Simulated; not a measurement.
# Se8Ti4Tm4, a composed functional: a self-consistent calculation at fixed positions

Program: an electronic-structure code (development build), plane waves with its own PAW datasets. The cell is a known structure type with other elements put in, at an estimated volume. It was generated, and needn't be a real material.

## Input

Lengths are in Å, energies in eV and positions fractional. Keys for the starting density, mixing and convergence are left out.

```yaml
crystal:
  lattice:
    - [6.598038, 0.0, 0.0]
    - [0.0, 7.3234306, 0.0]
    - [-0.89721582, 0.0, 6.93277573]
  atoms:
    - { symbol: Se, position: [0.0969, 0.3898, 0.2794] }
    - { symbol: Se, position: [0.9031, 0.8898, 0.2206] }
    - { symbol: Se, position: [0.9031, 0.6102, 0.7206] }
    - { symbol: Se, position: [0.0969, 0.1102, 0.7794] }
    - { symbol: Se, position: [0.5819, 0.2743, 0.9996] }
    - { symbol: Se, position: [0.4181, 0.7743, 0.5004] }
    - { symbol: Se, position: [0.4181, 0.7257, 0.0004] }
    - { symbol: Se, position: [0.5819, 0.2257, 0.4996] }
    - { symbol: Ti, position: [0.0733, 0.6615, 0.0512] }
    - { symbol: Ti, position: [0.9267, 0.1615, 0.4488] }
    - { symbol: Ti, position: [0.9267, 0.3385, 0.9488] }
    - { symbol: Ti, position: [0.0733, 0.8385, 0.5512] }
    - { symbol: Tm, position: [0.30732, 0.04872, 0.19902] }
    - { symbol: Tm, position: [0.69268, 0.54872, 0.30098] }
    - { symbol: Tm, position: [0.69268, 0.95128, 0.80098] }
    - { symbol: Tm, position: [0.30732, 0.45128, 0.69902] }
kpoints:
  mp_grid: { grid: [3, 3, 3], shift: [0.0, 0.0, 0.0] }
magnetization:
  spin_polarized: false
scf:
  occupations: { method: fermi_dirac }
  lower_state_search: "off"
hamiltonian:
  pseudopotentials: { kind: paw }
  xc: { exchange: { slater: 0.41, rpbe: 0.59 }, correlation: pbe }
basis:
  ecutwfc: 420
```

## Result

- Free energy: -104450.6181 eV per cell, -6528.1636 eV per atom (its zero depends on the PAW datasets)
- Energy extrapolated to zero smearing: -104449.8437 eV per cell
- Valence electrons: 268
- k-points at the start of the run: 10
- Spin: not polarised

Electrons near each atom are the smooth valence density's integral over a sphere (radii in Å: Se 1.40, Ti 1.40, Tm 1.40). The spheres may overlap, only waves up to 11 Å⁻¹ are summed, and the values aren't ionic charges.

| Atom | Electrons |
|---|---|
| Se 1 | 15.28 |
| Se 2 | 15.28 |
| Se 3 | 15.28 |
| Se 4 | 15.28 |
| Se 5 | 15.17 |
| Se 6 | 15.17 |
| Se 7 | 15.17 |
| Se 8 | 15.17 |
| Ti 9 | 11.21 |
| Ti 10 | 11.21 |
| Ti 11 | 11.21 |
| Ti 12 | 11.21 |
| Tm 13 | 20.88 |
| Tm 14 | 20.88 |
| Tm 15 | 20.88 |
| Tm 16 | 20.88 |

Long-wave Fourier components of the smooth valence density, as its integral over the cell times exp(-iG·r), in electrons:

| h k l | d, Å | Re | Im |
|---|---|---|---|
| 1 0 0 | 6.543 | 5.57 | 0.00 |
| 0 1 1 | 5.035 | 3.11 | 0.00 |
| 0 1 -1 | 5.035 | 3.11 | 0.00 |
| 1 1 0 | 4.880 | -0.54 | 0.00 |
| 1 -1 0 | 4.880 | 0.54 | 0.00 |
| 1 1 -1 | 4.183 | 26.2 | 0.00 |
| 1 -1 -1 | 4.183 | 26.2 | 0.00 |
| 1 1 1 | 3.822 | -47.0 | 0.00 |
| 1 -1 1 | 3.822 | -47.0 | 0.00 |
| 0 2 0 | 3.662 | 4.84 | 0.00 |
| 0 0 2 | 3.466 | -25.0 | 0.00 |
| 2 0 0 | 3.272 | 8.72 | 0.00 |
| 1 0 -2 | 3.240 | 1.77 | 0.00 |
| 0 2 1 | 3.238 | -0.52 | 0.00 |

This state isn't known to be the ground state.
